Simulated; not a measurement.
# Te6Cr2Ge2, r2SCAN: a self-consistent calculation at fixed positions

Program: an electronic-structure code (development build), plane waves with its own PAW datasets. The cell is strained, with displaced atoms. It was generated, and needn't be a real material.

## Input

Lengths are in Å, energies in eV and positions fractional. Keys for the starting density, mixing and convergence are left out.

```yaml
crystal:
  lattice:
    - [6.699298, -0.022117, -0.035996]
    - [-3.368802, 5.803078, 0.125172]
    - [-3.392059, 2.065588, 6.745788]
  atoms:
    - { symbol: Te, position: [0.901687, 0.706701, 0.745289] }
    - { symbol: Te, position: [0.295462, 0.451271, 0.745536] }
    - { symbol: Te, position: [0.568219, 0.091376, 0.756588] }
    - { symbol: Te, position: [0.083029, 0.28915, 0.249861] }
    - { symbol: Te, position: [0.724479, 0.556801, 0.257167] }
    - { symbol: Te, position: [0.465648, 0.913384, 0.270724] }
    - { symbol: Cr, position: [0.329432, 0.690376, 0.976772] }
    - { symbol: Cr, position: [0.687068, 0.330863, 0.027475] }
    - { symbol: Ge, position: [0.062797, 0.937673, 0.173406] }
    - { symbol: Ge, position: [0.936521, 0.072398, 0.80578] }
kpoints:
  mp_grid: { grid: [3, 3, 3], shift: [0.0, 0.5, 0.0] }
magnetization:
  spin_polarized: false
scf:
  occupations: { method: fermi_dirac }
  lower_state_search: "off"
hamiltonian:
  pseudopotentials: { kind: paw }
  xc: r2scan
basis:
  ecutwfc: 500
```

## Result

- Free energy: -57338.1077 eV per cell, -5733.8108 eV per atom (its zero depends on the PAW datasets)
- Energy extrapolated to zero smearing: -57337.9145 eV per cell
- Valence electrons: 152
- k-points at the start of the run: 14
- Spin: not polarised

Electrons near each atom are the smooth valence density's integral over a sphere (radii in Å: Te 1.40, Cr 1.40, Ge 1.40). The spheres may overlap, only waves up to 11 Å⁻¹ are summed, and the values aren't ionic charges.

| Atom | Electrons |
|---|---|
| Te 1 | 14.18 |
| Te 2 | 14.18 |
| Te 3 | 14.26 |
| Te 4 | 14.19 |
| Te 5 | 14.21 |
| Te 6 | 14.17 |
| Cr 7 | 13.18 |
| Cr 8 | 13.30 |
| Ge 9 | 13.18 |
| Ge 10 | 13.29 |

Long-wave Fourier components of the smooth valence density, as the integral over the cell of the density times exp(-iG·r), in electrons:

| h k l | d, Å | Re | Im |
|---|---|---|---|
| 0 0 1 | 6.688 | 32.7 | 0.44 |
| 1 -1 -1 | 5.626 | 2.45 | -2.20 |
| 1 0 0 | 5.570 | 3.42 | 4.73 |
| 0 1 0 | 5.508 | 2.44 | 0.19 |
| 0 1 1 | 5.096 | 1.46 | -0.61 |
| 1 0 -1 | 4.990 | 1.69 | 1.04 |
| 1 -1 0 | 4.971 | -2.17 | 2.35 |
| 1 -1 -2 | 3.851 | -3.07 | 1.51 |
| 1 0 1 | 3.807 | -1.91 | -0.70 |
| 0 1 -1 | 3.724 | -3.40 | -0.53 |
| 0 1 2 | 3.357 | -13.4 | 3.50 |
| 1 -2 -1 | 3.353 | 13.1 | 1.80 |
| 2 -1 -1 | 3.349 | 9.62 | -0.34 |
| 0 0 2 | 3.344 | -55.4 | 0.89 |

This state isn't known to be the ground state. Spin polarisation was switched off, and a magnetic state may lie much lower.
